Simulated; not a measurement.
# ScBa2SbO6, a composed functional: a self-consistent calculation at fixed positions

Program: an electronic-structure code (development build), plane waves with its own PAW datasets. The cell is a known structure type with other elements put in, at an estimated volume. It was generated, and needn't be a real material.

## Input

Lengths are in Å, energies in eV and positions fractional. Keys for the starting density, mixing and convergence are left out.

```yaml
crystal:
  lattice:
    - [0.0, 4.163613, 4.163613]
    - [4.163613, 0.0, 4.163613]
    - [4.163613, 4.163613, 0.0]
  atoms:
    - { symbol: Sc, position: [0.5, 0.5, 0.5] }
    - { symbol: Ba, position: [0.25, 0.25, 0.25] }
    - { symbol: Ba, position: [0.75, 0.75, 0.75] }
    - { symbol: Sb, position: [0.0, 0.0, 0.0] }
    - { symbol: O, position: [0.765, 0.235, 0.235] }
    - { symbol: O, position: [0.235, 0.765, 0.235] }
    - { symbol: O, position: [0.235, 0.765, 0.765] }
    - { symbol: O, position: [0.765, 0.235, 0.765] }
    - { symbol: O, position: [0.235, 0.235, 0.765] }
    - { symbol: O, position: [0.765, 0.765, 0.235] }
kpoints:
  mp_grid: { grid: [4, 4, 4], shift: [0.0, 0.0, 0.0] }
magnetization:
  spin_polarized: false
scf:
  occupations: { method: fermi_dirac }
  lower_state_search: "off"
hamiltonian:
  pseudopotentials: { kind: paw }
  xc: { exchange: rpw86, correlation: pbe }
basis:
  ecutwfc: 420
```

## Result

- Free energy: -24151.9354 eV per cell, -2415.1935 eV per atom (its zero depends on the PAW datasets)
- Energy extrapolated to zero smearing: -24151.9354 eV per cell
- Valence electrons: 82
- k-points at the start of the run: 8
- Spin: not polarised

Electrons near each atom are the smooth valence density's integral over a sphere (radii in Å: Sc 1.40, Ba 1.40, Sb 1.40, O 0.95). The spheres may overlap, only waves up to 11 Å⁻¹ are summed, and the values aren't ionic charges.

| Atom | Electrons |
|---|---|
| Sc 1 | 9.63 |
| Ba 2 | 7.37 |
| Ba 3 | 7.37 |
| Sb 4 | 14.19 |
| O 5 | 5.74 |
| O 6 | 5.74 |
| O 7 | 5.74 |
| O 8 | 5.74 |
| O 9 | 5.74 |
| O 10 | 5.74 |

Long-wave Fourier components of the smooth valence density, as its integral over the cell times exp(-iG·r), in electrons:

| h k l | d, Å | Re | Im |
|---|---|---|---|
| 0 0 1 | 4.808 | 6.26 | 0.00 |
| 0 1 0 | 4.808 | 6.26 | 0.00 |
| 1 0 0 | 4.808 | 6.26 | 0.00 |
| 1 1 1 | 4.808 | 6.26 | 0.00 |
| 0 1 1 | 4.164 | 18.4 | 0.00 |
| 1 0 1 | 4.164 | 18.4 | 0.00 |
| 1 1 0 | 4.164 | 18.4 | 0.00 |
| 0 1 -1 | 2.944 | 12.6 | 0.00 |
| 1 0 -1 | 2.944 | 12.6 | 0.00 |
| 1 1 2 | 2.944 | 12.6 | 0.00 |
| 1 -1 0 | 2.944 | 12.6 | 0.00 |
| 1 2 1 | 2.944 | 12.6 | 0.00 |
| 2 1 1 | 2.944 | 12.6 | 0.00 |
| 0 1 2 | 2.511 | 1.47 | 0.00 |

This state isn't known to be the ground state.
